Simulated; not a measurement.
# SmZn, a composed functional: a self-consistent calculation at fixed positions

Program: an electronic-structure code (development build), plane waves with its own PAW datasets. The cell is a known structure type with other elements put in, at an estimated volume. It was generated, and needn't be a real material.

## Input

Lengths are in Å, energies in eV and positions fractional. Keys for the starting density, mixing and convergence are left out.

```yaml
crystal:
  lattice:
    - [3.661939, 0.0, 0.0]
    - [0.0, 3.661939, 0.0]
    - [0.0, 0.0, 3.661939]
  atoms:
    - { symbol: Sm, position: [0.0, 0.0, 0.0] }
    - { symbol: Zn, position: [0.5, 0.5, 0.5] }
kpoints:
  mp_grid: { grid: [5, 5, 5], shift: [0.5, 0.5, 0.5] }
magnetization:
  spin_polarized: false
scf:
  occupations: { method: fermi_dirac }
  lower_state_search: "off"
hamiltonian:
  pseudopotentials: { kind: paw }
  xc: { exchange: { pbe: 0.38, b88: 0.62 }, correlation: lyp }
basis:
  ecutwfc: 420
```

## Result

- Free energy: -11575.9580 eV per cell, -5787.9790 eV per atom (its zero depends on the PAW datasets)
- Energy extrapolated to zero smearing: -11575.6538 eV per cell
- Valence electrons: 28
- k-points at the start of the run: 10
- Spin: not polarised

Electrons near each atom are the smooth valence density's integral over a sphere (radii in Å: Sm 1.40, Zn 1.40). The spheres may overlap, only waves up to 11 Å⁻¹ are summed, and the values aren't ionic charges.

| Atom | Electrons |
|---|---|
| Sm 1 | 13.69 |
| Zn 2 | 11.29 |

Long-wave Fourier components of the smooth valence density, as its integral over the cell times exp(-iG·r), in electrons:

| h k l | d, Å | Re | Im |
|---|---|---|---|
| 0 0 1 | 3.662 | 0.88 | 0.00 |
| 0 1 0 | 3.662 | 0.88 | 0.00 |
| 1 0 0 | 3.662 | 0.88 | 0.00 |
| 0 1 1 | 2.589 | 15.1 | 0.00 |
| 0 1 -1 | 2.589 | 15.1 | 0.00 |
| 1 0 1 | 2.589 | 15.1 | 0.00 |
| 1 0 -1 | 2.589 | 15.1 | 0.00 |
| 1 1 0 | 2.589 | 15.1 | 0.00 |
| 1 -1 0 | 2.589 | 15.1 | 0.00 |
| 1 1 1 | 2.114 | -0.88 | 0.00 |
| 1 1 -1 | 2.114 | -0.88 | 0.00 |
| 1 -1 1 | 2.114 | -0.88 | 0.00 |
| 1 -1 -1 | 2.114 | -0.88 | 0.00 |
| 0 0 2 | 1.831 | 10.2 | 0.00 |

A later search on this cell and these settings reached a state 7.6 meV per atom lower, so the state above isn't the ground state.
